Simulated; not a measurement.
# I6Cs2Te, PBE: a self-consistent calculation at fixed positions

Program: an electronic-structure code (development build), plane waves with its own PAW datasets. The cell matches entry 1534979 of the Crystallography Open Database, at 1.040 times its volume per atom.

## Input

Lengths are in Å, energies in eV and positions fractional. Keys for the starting density, mixing and convergence are left out.

```yaml
crystal:
  lattice:
    - [0.0, 5.926987, 5.926987]
    - [5.926987, 0.0, 5.926987]
    - [5.926987, 5.926987, 0.0]
  atoms:
    - { symbol: I, position: [0.75, 0.25, 0.25] }
    - { symbol: I, position: [0.25, 0.75, 0.25] }
    - { symbol: I, position: [0.25, 0.75, 0.75] }
    - { symbol: I, position: [0.75, 0.25, 0.75] }
    - { symbol: I, position: [0.25, 0.25, 0.75] }
    - { symbol: I, position: [0.75, 0.75, 0.25] }
    - { symbol: Cs, position: [0.25, 0.25, 0.25] }
    - { symbol: Cs, position: [0.75, 0.75, 0.75] }
    - { symbol: Te, position: [0.0, 0.0, 0.0] }
kpoints:
  mp_grid: { grid: [3, 3, 3], shift: [0.0, 0.0, 0.0] }
magnetization:
  spin_polarized: false
scf:
  occupations: { method: fermi_dirac }
  lower_state_search: "off"
hamiltonian:
  pseudopotentials: { kind: paw }
  xc: pbe
basis:
  ecutwfc: 420
```

## Result

- Free energy: -63406.3934 eV per cell, -7045.1548 eV per atom (its zero depends on the PAW datasets)
- Energy extrapolated to zero smearing: -63406.3930 eV per cell
- Valence electrons: 136
- k-points at the start of the run: 4
- Spin: not polarised

Electrons near each atom are the smooth valence density's integral over a sphere (radii in Å: I 1.40, Cs 1.40, Te 1.40). The spheres may overlap, only waves up to 11 Å⁻¹ are summed, and the values aren't ionic charges.

| Atom | Electrons |
|---|---|
| I 1 | 15.06 |
| I 2 | 15.06 |
| I 3 | 15.06 |
| I 4 | 15.06 |
| I 5 | 15.06 |
| I 6 | 15.06 |
| Cs 7 | 6.66 |
| Cs 8 | 6.66 |
| Te 9 | 13.82 |

Long-wave Fourier components of the smooth valence density, as its integral over the cell times exp(-iG·r), in electrons:

| h k l | d, Å | Re | Im |
|---|---|---|---|
| 0 0 1 | 6.844 | 14.0 | 0.00 |
| 0 1 0 | 6.844 | 14.0 | 0.00 |
| 1 0 0 | 6.844 | 14.0 | 0.00 |
| 1 1 1 | 6.844 | 14.0 | 0.00 |
| 0 1 1 | 5.927 | 29.7 | 0.00 |
| 1 0 1 | 5.927 | 29.7 | 0.00 |
| 1 1 0 | 5.927 | 29.7 | 0.00 |
| 0 1 -1 | 4.191 | -4.29 | 0.00 |
| 1 0 -1 | 4.191 | -4.29 | 0.00 |
| 1 1 2 | 4.191 | -4.29 | 0.00 |
| 1 2 1 | 4.191 | -4.29 | 0.00 |
| 1 -1 0 | 4.191 | -4.29 | 0.00 |
| 2 1 1 | 4.191 | -4.29 | 0.00 |
| 0 1 2 | 3.574 | 10.6 | 0.00 |

This state isn't known to be the ground state.
